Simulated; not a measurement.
# Mo2Se2, r2SCAN with spin-orbit coupling: a self-consistent calculation at fixed positions

Program: an electronic-structure code (development build), plane waves with its own PAW datasets. The cell is a known structure type with other elements put in, then strained and with its atoms displaced. It was generated, and needn't be a real material.

## Input

Lengths are in Å, energies in eV and positions fractional. Keys for the starting density, mixing and convergence are left out.

```yaml
crystal:
  lattice:
    - [3.893474, 0.057539, 0.034337]
    - [-1.896907, 3.218435, -0.062313]
    - [0.057302, -0.086991, 6.50196]
  atoms:
    - { symbol: Mo, position: [0.970073, 0.993901, 0.987785], spin: 2, spin_axis: [0.00881, -0.01338, 0.99987] }
    - { symbol: Mo, position: [0.96991, 0.990145, 0.491213], spin: -2, spin_axis: [0.00881, -0.01338, 0.99987] }
    - { symbol: Se, position: [0.322483, 0.675003, 0.256183] }
    - { symbol: Se, position: [0.638718, 0.330958, 0.746129] }
kpoints:
  mp_grid: { grid: [5, 6, 3], shift: [0.5, 0.0, 0.0] }
magnetization:
  noncollinear: true
  spin_orbit: true
scf:
  occupations: { method: fermi_dirac }
hamiltonian:
  pseudopotentials: { kind: paw_fr }
  xc: r2scan
basis:
  ecutwfc: 500
```

## Result

- Free energy: -20872.7999 eV per cell, -5218.2000 eV per atom (its zero depends on the PAW datasets)
- Energy extrapolated to zero smearing: -20872.7524 eV per cell
- Valence electrons: 60
- k-points at the start of the run: 90
- Spin: spinor wavefunctions
- Total spin moment of the cell: about (0.0, 0.0, 0.2) μB

Electrons near each atom are the smooth valence density's integral over a sphere (radii in Å: Mo 1.40, Se 1.40). The spheres may overlap, only waves up to 11 Å⁻¹ are summed, and the values aren't ionic charges. The spin moments are the program's own, under a smooth weight round each atom that overlaps its neighbours', so an atom can show some of a neighbour's spin and they needn't add up to the total.

| Atom | Electrons | Spin moment (x, y, z), μB |
|---|---|---|
| Mo 1 | 12.38 | 0.01, -0.02, 1.76 |
| Mo 2 | 12.44 | -0.01, 0.02, -1.61 |
| Se 3 | 15.20 | 0.00, 0.00, -0.01 |
| Se 4 | 15.22 | 0.00, 0.00, 0.00 |

Long-wave Fourier components of the smooth valence density, as its integral over the cell times exp(-iG·r), in electrons:

| h k l | d, Å | Re | Im |
|---|---|---|---|
| 0 0 1 | 6.499 | -0.94 | 0.27 |
| 1 0 0 | 3.383 | 4.28 | 1.69 |
| 1 -1 0 | 3.294 | 5.67 | 0.77 |
| 0 0 2 | 3.250 | -6.30 | 2.57 |
| 0 1 0 | 3.245 | 5.83 | 1.04 |
| 1 0 1 | 3.003 | -17.8 | -1.86 |
| 1 0 -1 | 2.999 | 18.4 | 2.22 |
| 1 -1 1 | 2.974 | 19.0 | 2.89 |
| 0 1 -1 | 2.936 | -18.6 | -0.14 |
| 1 -1 -1 | 2.904 | -18.1 | -2.70 |
| 0 1 1 | 2.872 | 18.9 | -0.52 |
| 1 -1 2 | 2.348 | 18.7 | 4.04 |
| 1 0 2 | 2.345 | 21.5 | 4.77 |
| 1 0 -2 | 2.342 | 20.1 | 1.84 |

This state isn't known to be the ground state.
